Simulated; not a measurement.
# S2Ni2, r2SCAN: a self-consistent calculation at fixed positions

Program: an electronic-structure code (development build), plane waves with its own PAW datasets. The cell is a known structure type with other elements put in, at an estimated volume. It was generated, and needn't be a real material.

## Input

Lengths are in Å, energies in eV and positions fractional. Keys for the starting density, mixing and convergence are left out.

```yaml
crystal:
  lattice:
    - [1.941652, 3.363038, 0.0]
    - [-1.941652, 3.363038, 0.0]
    - [0.0, 0.0, 6.449746]
  atoms:
    - { symbol: S, position: [0.3333, 0.3334, 0.25] }
    - { symbol: S, position: [0.6666, 0.6667, 0.75] }
    - { symbol: Ni, position: [0.0, 0.0, 0.0] }
    - { symbol: Ni, position: [0.0, 0.0, 0.5] }
kpoints:
  mp_grid: { grid: [5, 5, 3], shift: [0.0, 0.0, 0.0] }
magnetization:
  spin_polarized: false
scf:
  occupations: { method: fermi_dirac }
  lower_state_search: "off"
hamiltonian:
  pseudopotentials: { kind: paw }
  xc: r2scan
basis:
  ecutwfc: 500
```

## Result

- Free energy: -13500.1286 eV per cell, -3375.0321 eV per atom (its zero depends on the PAW datasets)
- Energy extrapolated to zero smearing: -13500.0467 eV per cell
- Valence electrons: 48
- k-points at the start of the run: 18
- Spin: not polarised

Electrons near each atom are the smooth valence density's integral over a sphere (radii in Å: S 1.32, Ni 1.38). The spheres may overlap, only waves up to 11 Å⁻¹ are summed, and the values aren't ionic charges.

| Atom | Electrons |
|---|---|
| S 1 | 5.04 |
| S 2 | 5.04 |
| Ni 3 | 16.87 |
| Ni 4 | 16.87 |

Long-wave Fourier components of the smooth valence density, as its integral over the cell times exp(-iG·r), in electrons:

| h k l | d, Å | Re | Im |
|---|---|---|---|
| 0 1 0 | 3.363 | 25.3 | 0.00 |
| 1 0 0 | 3.363 | 25.3 | 0.00 |
| 1 1 0 | 3.363 | 25.3 | 0.00 |
| 0 0 2 | 3.225 | 22.2 | 0.00 |
| 0 1 1 | 2.982 | -4.36 | 0.00 |
| 0 1 -1 | 2.982 | 4.36 | 0.00 |
| 1 0 1 | 2.982 | -4.36 | 0.00 |
| 1 0 -1 | 2.982 | 4.36 | 0.00 |
| 1 1 1 | 2.982 | 4.36 | 0.00 |
| 1 1 -1 | 2.982 | -4.36 | 0.00 |
| 0 1 2 | 2.328 | 24.9 | 0.00 |
| 0 1 -2 | 2.328 | 24.9 | 0.00 |
| 1 0 2 | 2.328 | 24.9 | 0.00 |
| 1 0 -2 | 2.328 | 24.9 | 0.00 |

This state isn't known to be the ground state.
